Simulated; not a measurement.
# Cr2Se2, r2SCAN: a self-consistent calculation at fixed positions

Program: an electronic-structure code (development build), plane waves with its own PAW datasets. The cell is a known structure type with other elements put in, at an estimated volume. It was generated, and needn't be a real material.

## Input

Lengths are in Å, energies in eV and positions fractional. Keys for the starting density, mixing and convergence are left out.

```yaml
crystal:
  lattice:
    - [2.00396949, 3.09709178, 0.0]
    - [2.00396949, -3.09709178, 0.0]
    - [1.2825829, 0.0, -6.24826842]
  atoms:
    - { symbol: Cr, position: [0.0, 0.0, 0.0] }
    - { symbol: Cr, position: [0.0, 0.0, 0.5] }
    - { symbol: Se, position: [0.32, 0.68, 0.75] }
    - { symbol: Se, position: [0.68, 0.32, 0.25] }
kpoints:
  mp_grid: { grid: [5, 5, 3], shift: [0.0, 0.0, 0.0] }
magnetization:
  spin_polarized: false
scf:
  occupations: { method: tetrahedron }
  lower_state_search: "off"
hamiltonian:
  pseudopotentials: { kind: paw }
  xc: r2scan
basis:
  ecutwfc: 500
```

## Result

- Free energy: -17719.5081 eV per cell, -4429.8770 eV per atom (its zero depends on the PAW datasets)
- Valence electrons: 60
- k-points at the start of the run: 24
- Spin: not polarised

Electrons near each atom are the smooth valence density's integral over a sphere (radii in Å: Cr 1.40, Se 1.40). The spheres may overlap, only waves up to 11 Å⁻¹ are summed, and the values aren't ionic charges.

| Atom | Electrons |
|---|---|
| Cr 1 | 13.10 |
| Cr 2 | 13.10 |
| Se 3 | 15.16 |
| Se 4 | 15.16 |

Long-wave Fourier components of the smooth valence density, as the integral over the cell of the density times exp(-iG·r), in electrons:

| h k l | d, Å | Re | Im |
|---|---|---|---|
| 0 1 0 | 3.316 | 10.0 | 0.00 |
| 1 0 0 | 3.316 | 10.0 | 0.00 |
| 0 1 1 | 3.160 | -20.3 | 0.00 |
| 1 0 1 | 3.160 | 20.3 | 0.00 |
| 0 0 2 | 3.124 | -3.22 | 0.00 |
| 1 -1 0 | 3.097 | 4.90 | 0.00 |
| 1 -1 1 | 2.775 | -15.8 | 0.00 |
| 1 -1 -1 | 2.775 | 15.8 | 0.00 |
| 0 1 -1 | 2.743 | 18.4 | 0.00 |
| 1 0 -1 | 2.743 | -18.4 | 0.00 |
| 0 1 2 | 2.495 | 24.6 | 0.00 |
| 1 0 2 | 2.495 | 24.6 | 0.00 |
| 1 -1 2 | 2.200 | 25.4 | 0.00 |
| 1 -1 -2 | 2.200 | 25.4 | 0.00 |

This state isn't known to be the ground state. Spin polarisation was switched off, and a magnetic state may lie much lower.
